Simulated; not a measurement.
# GeCs2F6, a composed functional: a self-consistent calculation at fixed positions

Program: an electronic-structure code (development build), plane waves with its own PAW datasets. The cell matches entry 1010286 of the Crystallography Open Database, at 1.039 times its volume per atom.

## Input

Lengths are in Å, energies in eV and positions fractional. Keys for the starting density, mixing and convergence are left out.

```yaml
crystal:
  lattice:
    - [0.0, 4.552628, 4.552628]
    - [4.552628, 0.0, 4.552628]
    - [4.552628, 4.552628, 0.0]
  atoms:
    - { symbol: Ge, position: [0.0, 0.0, 0.0] }
    - { symbol: Cs, position: [0.25, 0.25, 0.25] }
    - { symbol: Cs, position: [0.75, 0.75, 0.75] }
    - { symbol: F, position: [0.8, 0.2, 0.2] }
    - { symbol: F, position: [0.2, 0.8, 0.2] }
    - { symbol: F, position: [0.2, 0.8, 0.8] }
    - { symbol: F, position: [0.8, 0.2, 0.8] }
    - { symbol: F, position: [0.2, 0.2, 0.8] }
    - { symbol: F, position: [0.8, 0.8, 0.2] }
kpoints:
  mp_grid: { grid: [2, 2, 2], shift: [0, 0, 0] }
magnetization:
  spin_polarized: false
scf:
  occupations: { method: fermi_dirac }
hamiltonian:
  pseudopotentials: { kind: paw }
  xc:
    exchange: pbe
    correlation: pbe
    exx: { coeff: 0.425, omega: 0.257 }
basis:
  ecutwfc: 420
```

## Result

The hybrid ran on the mesh above. Its free energy and density were then corrected to a 4×4×4 mesh, by adding the change that a PBE run showed between the two meshes.

- Free energy: -20511.7575 eV per cell, -2279.0842 eV per atom (its zero depends on the PAW datasets)
- Valence electrons: 74
- k-points at the start of the run: 3
- Spin: not polarised

Electrons near each atom are the smooth valence density's integral over a sphere (radii in Å: Ge 1.40, Cs 1.40, F 0.96). The spheres may overlap, only waves up to 11 Å⁻¹ are summed, and the values aren't ionic charges.

| Atom | Electrons |
|---|---|
| Ge 1 | 14.98 |
| Cs 2 | 6.70 |
| Cs 3 | 6.70 |
| F 4 | 6.79 |
| F 5 | 6.79 |
| F 6 | 6.79 |
| F 7 | 6.79 |
| F 8 | 6.79 |
| F 9 | 6.79 |

Long-wave Fourier components of the smooth valence density, as its integral over the cell times exp(-iG·r), in electrons:

| h k l | d, Å | Re | Im |
|---|---|---|---|
| 0 0 1 | 5.257 | 23.9 | 0.00 |
| 0 1 0 | 5.257 | 23.9 | 0.00 |
| 1 0 0 | 5.257 | 23.9 | 0.00 |
| 1 1 1 | 5.257 | 23.9 | 0.00 |
| 0 1 1 | 4.553 | 15.8 | 0.00 |
| 1 0 1 | 4.553 | 15.8 | 0.00 |
| 1 1 0 | 4.553 | 15.8 | 0.00 |
| 0 1 -1 | 3.219 | 9.47 | 0.00 |
| 1 0 -1 | 3.219 | 9.47 | 0.00 |
| 1 1 2 | 3.219 | 9.47 | 0.00 |
| 1 2 1 | 3.219 | 9.47 | 0.00 |
| 1 -1 0 | 3.219 | 9.47 | 0.00 |
| 2 1 1 | 3.219 | 9.47 | 0.00 |
| 0 1 2 | 2.745 | 6.92 | 0.00 |

This state isn't known to be the ground state.
